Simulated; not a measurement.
# Ti2Gd2Si2, PBE: a self-consistent calculation at fixed positions

Program: an electronic-structure code (development build), plane waves with its own PAW datasets. The cell is strained, with displaced atoms. It was generated, and needn't be a real material.

## Input

Lengths are in Å, energies in eV and positions fractional. Keys for the starting density, mixing and convergence are left out.

```yaml
crystal:
  lattice:
    - [3.967063, 0.025117, -0.006667]
    - [0.025117, 4.067306, 0.046546]
    - [-0.012588, 0.087893, 7.462669]
  atoms:
    - { symbol: Ti, position: [0.705567, 0.27674, 0.007391] }
    - { symbol: Ti, position: [0.269003, 0.761696, 0.998987] }
    - { symbol: Gd, position: [0.237112, 0.257663, 0.644813] }
    - { symbol: Gd, position: [0.761129, 0.768385, 0.353113] }
    - { symbol: Si, position: [0.255231, 0.259848, 0.234299] }
    - { symbol: Si, position: [0.758674, 0.714593, 0.75889] }
kpoints:
  mp_grid: { grid: [5, 5, 3], shift: [0.5, 0.5, 0.0] }
magnetization:
  spin_polarized: false
scf:
  occupations: { method: fermi_dirac }
  lower_state_search: "off"
hamiltonian:
  pseudopotentials: { kind: paw }
  xc: pbe
basis:
  ecutwfc: 420
```

## Result

- Free energy: -24924.5554 eV per cell, -4154.0926 eV per atom (its zero depends on the PAW datasets)
- Energy extrapolated to zero smearing: -24923.7079 eV per cell
- Valence electrons: 68
- k-points at the start of the run: 38
- Spin: not polarised

Electrons near each atom are the smooth valence density's integral over a sphere (radii in Å: Ti 1.40, Gd 1.40, Si 1.40). The spheres may overlap, only waves up to 11 Å⁻¹ are summed, and the values aren't ionic charges.

| Atom | Electrons |
|---|---|
| Ti 1 | 11.04 |
| Ti 2 | 10.98 |
| Gd 3 | 15.93 |
| Gd 4 | 15.93 |
| Si 5 | 3.55 |
| Si 6 | 3.50 |

Long-wave Fourier components of the smooth valence density, as its integral over the cell times exp(-iG·r), in electrons:

| h k l | d, Å | Re | Im |
|---|---|---|---|
| 0 0 1 | 7.461 | 2.67 | -0.56 |
| 0 1 0 | 4.066 | -0.62 | -0.02 |
| 1 0 0 | 3.967 | -1.54 | -0.26 |
| 0 0 2 | 3.731 | 6.80 | -0.95 |
| 0 1 1 | 3.606 | 14.0 | -1.64 |
| 0 1 -1 | 3.536 | -16.5 | 1.99 |
| 1 0 -1 | 3.508 | -20.4 | -0.59 |
| 1 0 1 | 3.497 | 11.6 | 0.14 |
| 1 1 0 | 2.857 | -8.12 | 0.88 |
| 1 -1 0 | 2.822 | 8.54 | -1.20 |
| 0 1 2 | 2.781 | -20.4 | 1.52 |
| 1 0 -2 | 2.723 | 15.0 | -0.59 |
| 0 1 -2 | 2.718 | 18.8 | -1.69 |
| 1 0 2 | 2.713 | -21.0 | -0.40 |

This state isn't known to be the ground state.
